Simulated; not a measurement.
# Bi, PBE: a self-consistent calculation at fixed positions

Program: an electronic-structure code (development build), plane waves with its own PAW datasets. The system is an isolated atom, molecule or cluster in a periodic box.

## Input

Lengths are in Å, energies in eV and positions fractional. Keys for the starting density, mixing and convergence are left out.

```yaml
crystal:
  lattice:
    - [8.367904, 0.0, 0.0]
    - [0.0, 6.005955, 0.0]
    - [0.0, 0.0, 8.591598]
  atoms:
    - { symbol: Bi, position: [0.831741, 0.0729, 0.196627] }
kpoints:
  mp_grid: { grid: [1, 1, 1], shift: [0.0, 0.0, 0.0] }
magnetization:
  spin_polarized: false
scf:
  occupations: { method: fermi_dirac }
  lower_state_search: "off"
hamiltonian:
  pseudopotentials: { kind: paw }
  xc: pbe
basis:
  ecutwfc: 420
```

## Result

- Free energy: -12392.9625 eV per cell, -12392.9625 eV per atom (its zero depends on the PAW datasets)
- Energy extrapolated to zero smearing: -12392.7596 eV per cell
- Valence electrons: 15
- k-points at the start of the run: 1
- Spin: not polarised

Electrons near each atom are the smooth valence density's integral over a sphere (radii in Å: Bi 1.40). The spheres may overlap, only waves up to 11 Å⁻¹ are summed, and the values aren't ionic charges.

| Atom | Electrons |
|---|---|
| Bi 1 | 12.65 |

Long-wave Fourier components of the smooth valence density, as its integral over the cell times exp(-iG·r), in electrons:

| h k l | d, Å | Re | Im |
|---|---|---|---|
| 0 0 1 | 8.592 | 4.47 | -12.8 |
| 1 0 0 | 8.368 | 6.64 | 11.8 |
| 0 1 0 | 6.006 | 11.2 | -5.53 |
| 1 0 1 | 5.995 | 12.1 | -2.19 |
| 1 0 -1 | 5.995 | -8.16 | 9.26 |
| 0 1 1 | 4.923 | -1.40 | -11.4 |
| 0 1 -1 | 4.923 | 8.18 | 8.05 |
| 1 1 0 | 4.879 | 9.44 | 6.44 |
| 1 -1 0 | 4.879 | 0.64 | 11.4 |
| 0 0 2 | 4.296 | -8.22 | -6.52 |
| 1 1 1 | 4.243 | 8.48 | -6.26 |
| 1 1 -1 | 4.243 | -2.75 | 10.2 |
| 1 -1 1 | 4.243 | 10.1 | 2.91 |
| 1 -1 -1 | 4.243 | -9.74 | 4.02 |

This state isn't known to be the ground state.
